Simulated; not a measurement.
# S4Li2Nb2, PBE with spin-orbit coupling: a self-consistent calculation at fixed positions

Program: an electronic-structure code (development build), plane waves with its own PAW datasets. The cell is strained, with displaced atoms. It was generated, and needn't be a real material.

## Input

Lengths are in Å, energies in eV and positions fractional. Keys for the starting density, mixing and convergence are left out.

```yaml
crystal:
  lattice:
    - [1.714421, 2.966178, -0.026527]
    - [-1.728492, 2.974302, -0.023235]
    - [-0.012748, -0.111262, 13.30631]
  atoms:
    - { symbol: S, position: [0.330749, 0.341159, 0.127119] }
    - { symbol: S, position: [0.661349, 0.666381, 0.628708] }
    - { symbol: S, position: [0.346081, 0.316391, 0.372879] }
    - { symbol: S, position: [0.681986, 0.669276, 0.874333] }
    - { symbol: Li, position: [0.008021, 0.990212, 0.998564] }
    - { symbol: Li, position: [0.989376, 0.018387, 0.500079] }
    - { symbol: Nb, position: [0.987686, 0.003268, 0.25341], spin: 1, spin_axis: [-0.00096, -0.00836, 0.99996] }
    - { symbol: Nb, position: [0.002815, 0.008661, 0.750595], spin: 1, spin_axis: [-0.00096, -0.00836, 0.99996] }
kpoints:
  mp_grid: { grid: [6, 6, 2], shift: [0.5, 0.5, 0.5] }
magnetization:
  noncollinear: true
  spin_orbit: true
scf:
  occupations: { method: methfessel_paxton, width: 0.1253 }
hamiltonian:
  pseudopotentials: { kind: paw_fr }
  xc: pbe
basis:
  ecutwfc: 420
```

## Result

- Free energy: -13134.6356 eV per cell, -1641.8295 eV per atom (its zero depends on the PAW datasets)
- Energy extrapolated to zero smearing: -13134.6356 eV per cell
- Valence electrons: 56
- k-points at the start of the run: 72
- Spin: spinor wavefunctions, with every site's spin moment under 0.01 μB

Electrons near each atom are the smooth valence density's integral over a sphere (radii in Å: S 1.32, Li 1.40, Nb 1.40). The spheres may overlap, only waves up to 11 Å⁻¹ are summed, and the values aren't ionic charges.

| Atom | Electrons |
|---|---|
| S 1 | 5.41 |
| S 2 | 5.45 |
| S 3 | 5.47 |
| S 4 | 5.44 |
| Li 5 | 2.73 |
| Li 6 | 2.72 |
| Nb 7 | 11.26 |
| Nb 8 | 11.26 |

Long-wave Fourier components of the smooth valence density, as the integral over the cell of the density times exp(-iG·r), in electrons:

| h k l | d, Å | Re | Im |
|---|---|---|---|
| 0 0 1 | 13.305 | -0.14 | 0.03 |
| 0 0 2 | 6.652 | -17.7 | 0.60 |
| 0 0 3 | 4.435 | 0.66 | 0.03 |
| 0 0 4 | 3.326 | 6.42 | -0.45 |
| 0 1 0 | 2.985 | 12.0 | -0.64 |
| 1 0 0 | 2.973 | 11.8 | 0.59 |
| 1 1 0 | 2.970 | 11.6 | -0.05 |
| 0 1 -1 | 2.917 | 5.67 | 0.58 |
| 1 1 -1 | 2.909 | -7.17 | 0.37 |
| 0 1 1 | 2.908 | -6.31 | 0.44 |
| 1 0 -1 | 2.907 | 5.72 | -0.42 |
| 1 0 1 | 2.895 | -5.23 | 0.06 |
| 1 1 1 | 2.888 | 6.54 | 0.15 |
| 0 1 -2 | 2.730 | -8.55 | -0.32 |

This state isn't known to be the ground state.
